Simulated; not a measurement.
# Sr2Pd4, PBE: a self-consistent calculation at fixed positions

Program: an electronic-structure code (development build), plane waves with its own PAW datasets. The cell is a known structure type with other elements put in, at an estimated volume. It was generated, and needn't be a real material.

## Input

Lengths are in Å, energies in eV and positions fractional. Keys for the starting density, mixing and convergence are left out.

```yaml
crystal:
  lattice:
    - [-2.247338, 3.580918, 3.937145]
    - [4.494677, 0.0, 0.0]
    - [2.247338, 3.580918, -3.937145]
  atoms:
    - { symbol: Sr, position: [0.8, 0.55, 0.7] }
    - { symbol: Sr, position: [0.2, 0.45, 0.3] }
    - { symbol: Pd, position: [0.22, 0.16, 0.9] }
    - { symbol: Pd, position: [0.6, 0.16, 0.28] }
    - { symbol: Pd, position: [0.78, 0.84, 0.1] }
    - { symbol: Pd, position: [0.4, 0.84, 0.72] }
kpoints:
  mp_grid: { grid: [4, 5, 4], shift: [0.5, 0.0, 0.5] }
magnetization:
  spin_polarized: false
scf:
  occupations: { method: fermi_dirac, width: 0.0145 }
  lower_state_search: "off"
hamiltonian:
  pseudopotentials: { kind: paw }
  xc: pbe
basis:
  ecutwfc: 420
```

## Result

- Free energy: -34982.4562 eV per cell, -5830.4094 eV per atom (its zero depends on the PAW datasets)
- Energy extrapolated to zero smearing: -34982.4539 eV per cell
- Valence electrons: 92
- k-points at the start of the run: 26
- Spin: not polarised

Electrons near each atom are the smooth valence density's integral over a sphere (radii in Å: Sr 1.40, Pd 1.40). The spheres may overlap, only waves up to 11 Å⁻¹ are summed, and the values aren't ionic charges.

| Atom | Electrons |
|---|---|
| Sr 1 | 8.11 |
| Sr 2 | 8.11 |
| Pd 3 | 17.32 |
| Pd 4 | 17.32 |
| Pd 5 | 17.32 |
| Pd 6 | 17.32 |

Long-wave Fourier components of the smooth valence density, as the integral over the cell of the density times exp(-iG·r), in electrons:

| h k l | d, Å | Re | Im |
|---|---|---|---|
| 0 0 1 | 5.298 | 14.8 | 0.00 |
| 1 0 0 | 5.298 | -14.8 | 0.00 |
| 1 0 -1 | 3.937 | -13.8 | 0.00 |
| 1 -1 -1 | 3.904 | 18.2 | 0.00 |
| 0 1 0 | 3.904 | 18.2 | 0.00 |
| 1 0 1 | 3.581 | 27.3 | 0.00 |
| 0 1 -1 | 2.737 | 19.2 | 0.00 |
| 1 1 0 | 2.737 | -19.2 | 0.00 |
| 1 -1 -2 | 2.737 | 19.2 | 0.00 |
| 2 -1 -1 | 2.737 | -19.2 | 0.00 |
| 0 0 2 | 2.649 | -19.4 | 0.00 |
| 2 0 0 | 2.649 | -19.4 | 0.00 |
| 0 1 2 | 2.639 | 23.7 | 0.00 |
| 1 1 1 | 2.639 | 23.7 | 0.00 |

This state isn't known to be the ground state.
